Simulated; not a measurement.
# Nd2Cu2O2S2, r2SCAN +U: a self-consistent calculation at fixed positions

Program: an electronic-structure code (development build), plane waves with its own PAW datasets. The cell matches entry 1532331 of the Crystallography Open Database, at 1.029 times its volume per atom.

## Input

Lengths are in Å, energies in eV and positions fractional. Keys for the starting density, mixing and convergence are left out.

```yaml
crystal:
  lattice:
    - [3.9567583, 0.0, 0.0]
    - [0.0, 3.9567583, 0.0]
    - [0.0, 0.0, 8.50810039]
  atoms:
    - { symbol: Nd, position: [0.25, 0.25, 0.1444], spin: 3.0 }
    - { symbol: Nd, position: [0.75, 0.75, 0.8556], spin: -3.0 }
    - { symbol: Cu, position: [0.25, 0.75, 0.5], spin: 1.0 }
    - { symbol: Cu, position: [0.75, 0.25, 0.5], spin: -1.0 }
    - { symbol: O, position: [0.25, 0.75, 0.0] }
    - { symbol: O, position: [0.75, 0.25, 0.0] }
    - { symbol: S, position: [0.25, 0.25, 0.666] }
    - { symbol: S, position: [0.75, 0.75, 0.334] }
kpoints:
  mp_grid: { grid: [5, 5, 2], shift: [0.0, 0.0, 0.5] }
magnetization:
  spin_polarized: true
scf:
  occupations: { method: fermi_dirac }
hamiltonian:
  pseudopotentials: { kind: paw }
  xc: r2scan
  hubbard:
    projectors: all-electron-ortho-atomic
    sites: [{ species: Nd, l: f, u: 6.99, j: 0.85 }]
basis:
  ecutwfc: 500
```

## Result

- Free energy: -30915.6415 eV per cell, -3864.4552 eV per atom (its zero depends on the PAW datasets)
- Energy extrapolated to zero smearing: -30915.6415 eV per cell
- Valence electrons: 90
- k-points at the start of the run: 25 (the crystal's symmetry wasn't imposed)
- Spin: collinear
- Total spin moment of the cell: about 0.0 μB

Electrons near each atom are the smooth valence density's integral over a sphere (radii in Å: Nd 1.40, Cu 1.40, O 0.95, S 1.32). The spheres may overlap, only waves up to 11 Å⁻¹ are summed, and the values aren't ionic charges. The spin moments are the program's own, from other spheres that don't overlap.

| Atom | Electrons | Spin moment, μB |
|---|---|---|
| Nd 1 | 11.50 | 2.90 |
| Nd 2 | 11.50 | -2.90 |
| Cu 3 | 18.59 | 0.00 |
| Cu 4 | 18.59 | 0.00 |
| O 5 | 5.77 | 0.00 |
| O 6 | 5.77 | 0.00 |
| S 7 | 5.46 | 0.01 |
| S 8 | 5.46 | -0.01 |

Long-wave Fourier components of the smooth valence density, as its integral over the cell times exp(-iG·r), in electrons:

| h k l | d, Å | Re | Im |
|---|---|---|---|
| 0 0 1 | 8.508 | -15.0 | 0.00 |
| 0 0 2 | 4.254 | 35.3 | 0.00 |
| 0 1 1 | 3.588 | -6.46 | 0.00 |
| 0 1 -1 | 3.588 | 6.46 | 0.00 |
| 1 0 1 | 3.588 | -6.46 | 0.00 |
| 1 0 -1 | 3.588 | 6.46 | 0.00 |
| 0 1 2 | 2.897 | -16.4 | 0.00 |
| 0 1 -2 | 2.897 | 16.4 | 0.00 |
| 1 0 2 | 2.897 | -16.4 | 0.00 |
| 1 0 -2 | 2.897 | 16.4 | 0.00 |
| 0 0 3 | 2.836 | -26.0 | 0.00 |
| 1 1 0 | 2.798 | 20.5 | 0.00 |
| 1 -1 0 | 2.798 | -20.5 | 0.00 |
| 1 1 1 | 2.658 | -23.9 | 0.00 |

This state isn't known to be the ground state. An open f shell has many self-consistent states, and a run often ends in a higher one.
